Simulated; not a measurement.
# Cd12Cu4O4, PBE +U: a self-consistent calculation at fixed positions

Program: an electronic-structure code (development build), plane waves with its own PAW datasets. The cell is a known structure type with other elements put in, at an estimated volume. It was generated, and needn't be a real material.

## Input

Lengths are in Å, energies in eV and positions fractional. Keys for the starting density, mixing and convergence are left out.

```yaml
crystal:
  lattice:
    - [0.0, 13.16115216, 0.0]
    - [6.58057608, 0.0, 0.0]
    - [3.29028854, 3.29028854, -4.6533649]
  atoms:
    - { symbol: Cd, position: [0.125, 0.2312, 0.5] }
    - { symbol: Cd, position: [0.625, 0.2312, 0.5] }
    - { symbol: Cd, position: [0.375, 0.7688, 0.5] }
    - { symbol: Cd, position: [0.875, 0.7688, 0.5] }
    - { symbol: Cd, position: [0.129705, 0.25941, 0.98118] }
    - { symbol: Cd, position: [0.629705, 0.25941, 0.98118] }
    - { symbol: Cd, position: [0.120295, 0.74059, 0.01882] }
    - { symbol: Cd, position: [0.620295, 0.74059, 0.01882] }
    - { symbol: Cd, position: [0.370295, 0.74059, 0.01882] }
    - { symbol: Cd, position: [0.870295, 0.74059, 0.01882] }
    - { symbol: Cd, position: [0.379705, 0.25941, 0.98118] }
    - { symbol: Cd, position: [0.879705, 0.25941, 0.98118] }
    - { symbol: Cu, position: [0.125, 0.74967, 0.5] }
    - { symbol: Cu, position: [0.625, 0.74967, 0.5] }
    - { symbol: Cu, position: [0.375, 0.25033, 0.5] }
    - { symbol: Cu, position: [0.875, 0.25033, 0.5] }
    - { symbol: O, position: [0.0, 0.0, 0.0] }
    - { symbol: O, position: [0.5, 0.0, 0.0] }
    - { symbol: O, position: [0.25, 0.5, 0.0] }
    - { symbol: O, position: [0.75, 0.5, 0.0] }
kpoints:
  mp_grid: { grid: [2, 4, 4], shift: [0.5, 0.0, 0.0] }
magnetization:
  spin_polarized: true
scf:
  occupations: { method: methfessel_paxton, width: 0.0115 }
hamiltonian:
  pseudopotentials: { kind: paw }
  xc: pbe
  hubbard:
    projectors: all-electron-ortho-atomic
    sites: [{ species: Cu, l: d, u_eff: 3.72 }]
basis:
  ecutwfc: 420
```

## Result

- Free energy: -127812.2412 eV per cell, -6390.6121 eV per atom (its zero depends on the PAW datasets)
- Energy extrapolated to zero smearing: -127812.2413 eV per cell
- Valence electrons: 340
- k-points at the start of the run: 10
- Spin: collinear

Electrons near each atom are the smooth valence density's integral over a sphere (radii in Å: Cd 1.40, Cu 1.40, O 0.95). The spheres may overlap, only waves up to 11 Å⁻¹ are summed, and the values aren't ionic charges. The spin moments are the program's own, from other spheres that don't overlap.

| Atom | Electrons | Spin moment, μB |
|---|---|---|
| Cd 1 | 18.57 | 0.00 |
| Cd 2 | 18.57 | 0.00 |
| Cd 3 | 18.57 | 0.00 |
| Cd 4 | 18.57 | 0.00 |
| Cd 5 | 18.56 | 0.00 |
| Cd 6 | 18.56 | 0.00 |
| Cd 7 | 18.56 | 0.00 |
| Cd 8 | 18.56 | 0.00 |
| Cd 9 | 18.56 | 0.00 |
| Cd 10 | 18.56 | 0.00 |
| Cd 11 | 18.56 | 0.00 |
| Cd 12 | 18.56 | 0.00 |
| Cu 13 | 18.13 | -0.01 |
| Cu 14 | 18.13 | -0.01 |
| Cu 15 | 18.13 | -0.01 |
| Cu 16 | 18.13 | -0.01 |
| O 17 | 5.57 | -0.04 |
| O 18 | 5.57 | -0.04 |
| O 19 | 5.57 | -0.04 |
| O 20 | 5.57 | -0.04 |

Long-wave Fourier components of the smooth valence density, as its integral over the cell times exp(-iG·r), in electrons:

| h k l | d, Å | Re | Im |
|---|---|---|---|
| 0 1 1 | 5.373 | 0.17 | 0.00 |
| 0 1 0 | 5.373 | -0.17 | 0.00 |
| 0 0 1 | 4.653 | 19.3 | 0.00 |
| 2 1 1 | 4.653 | 19.8 | 0.00 |
| 2 -1 0 | 4.653 | 19.8 | 0.00 |
| 2 1 2 | 3.290 | 22.9 | 0.00 |
| 2 -1 1 | 3.290 | 22.9 | 0.00 |
| 2 -1 -1 | 3.290 | 22.9 | 0.00 |
| 2 1 0 | 3.290 | 22.9 | 0.00 |
| 0 2 1 | 3.290 | 20.9 | 0.00 |
| 4 0 1 | 3.290 | 22.5 | 0.00 |
| 0 1 2 | 2.806 | 24.1 | 0.00 |
| 0 1 -1 | 2.806 | -24.1 | 0.00 |
| 4 1 2 | 2.806 | -12.0 | 0.00 |

This state isn't known to be the ground state.
